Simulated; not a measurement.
# Th2, a composed functional: a self-consistent calculation at fixed positions

Program: an electronic-structure code (development build), plane waves with its own PAW datasets. The cell is a known structure type with other elements put in, at an estimated volume. It was generated, and needn't be a real material.

## Input

Lengths are in Å, energies in eV and positions fractional. Keys for the starting density, mixing and convergence are left out.

```yaml
crystal:
  lattice:
    - [1.820085, 3.152475, 0.0]
    - [-1.820085, 3.152475, 0.0]
    - [0.0, 0.0, 5.874838]
  atoms:
    - { symbol: Th, position: [0.33333, 0.33334, 0.25] }
    - { symbol: Th, position: [0.66666, 0.66667, 0.75] }
kpoints:
  mp_grid: { grid: [6, 6, 3], shift: [0.0, 0.0, 0.0] }
magnetization:
  spin_polarized: false
scf:
  occupations: { method: gaussian, width: 0.0231 }
  lower_state_search: "off"
hamiltonian:
  pseudopotentials: { kind: paw }
  xc: { exchange: { pbe: 0.85, rpw86: 0.15 }, correlation: pbe }
basis:
  ecutwfc: 420
```

## Result

- Free energy: -26496.3006 eV per cell, -13248.1503 eV per atom (its zero depends on the PAW datasets)
- Energy extrapolated to zero smearing: -26496.3004 eV per cell
- Valence electrons: 24
- k-points at the start of the run: 14
- Spin: not polarised

Electrons near each atom are the smooth valence density's integral over a sphere (radii in Å: Th 1.40). The spheres may overlap, only waves up to 11 Å⁻¹ are summed, and the values aren't ionic charges.

| Atom | Electrons |
|---|---|
| Th 1 | 8.60 |
| Th 2 | 8.60 |

Long-wave Fourier components of the smooth valence density, as its integral over the cell times exp(-iG·r), in electrons:

| h k l | d, Å | Re | Im |
|---|---|---|---|
| 0 1 0 | 3.152 | -4.17 | 0.00 |
| 1 1 0 | 3.152 | -4.17 | 0.00 |
| 1 0 0 | 3.152 | -4.17 | 0.00 |
| 0 0 2 | 2.937 | -7.17 | 0.00 |
| 0 1 1 | 2.778 | -5.41 | 0.00 |
| 0 1 -1 | 2.778 | 5.41 | 0.00 |
| 1 1 1 | 2.778 | 5.41 | 0.00 |
| 1 1 -1 | 2.778 | -5.41 | 0.00 |
| 1 0 1 | 2.778 | -5.41 | 0.00 |
| 1 0 -1 | 2.778 | 5.41 | 0.00 |
| 0 1 2 | 2.149 | 1.51 | 0.00 |
| 0 1 -2 | 2.149 | 1.51 | 0.00 |
| 1 1 2 | 2.149 | 1.51 | 0.00 |
| 1 1 -2 | 2.149 | 1.51 | 0.00 |

This state isn't known to be the ground state.
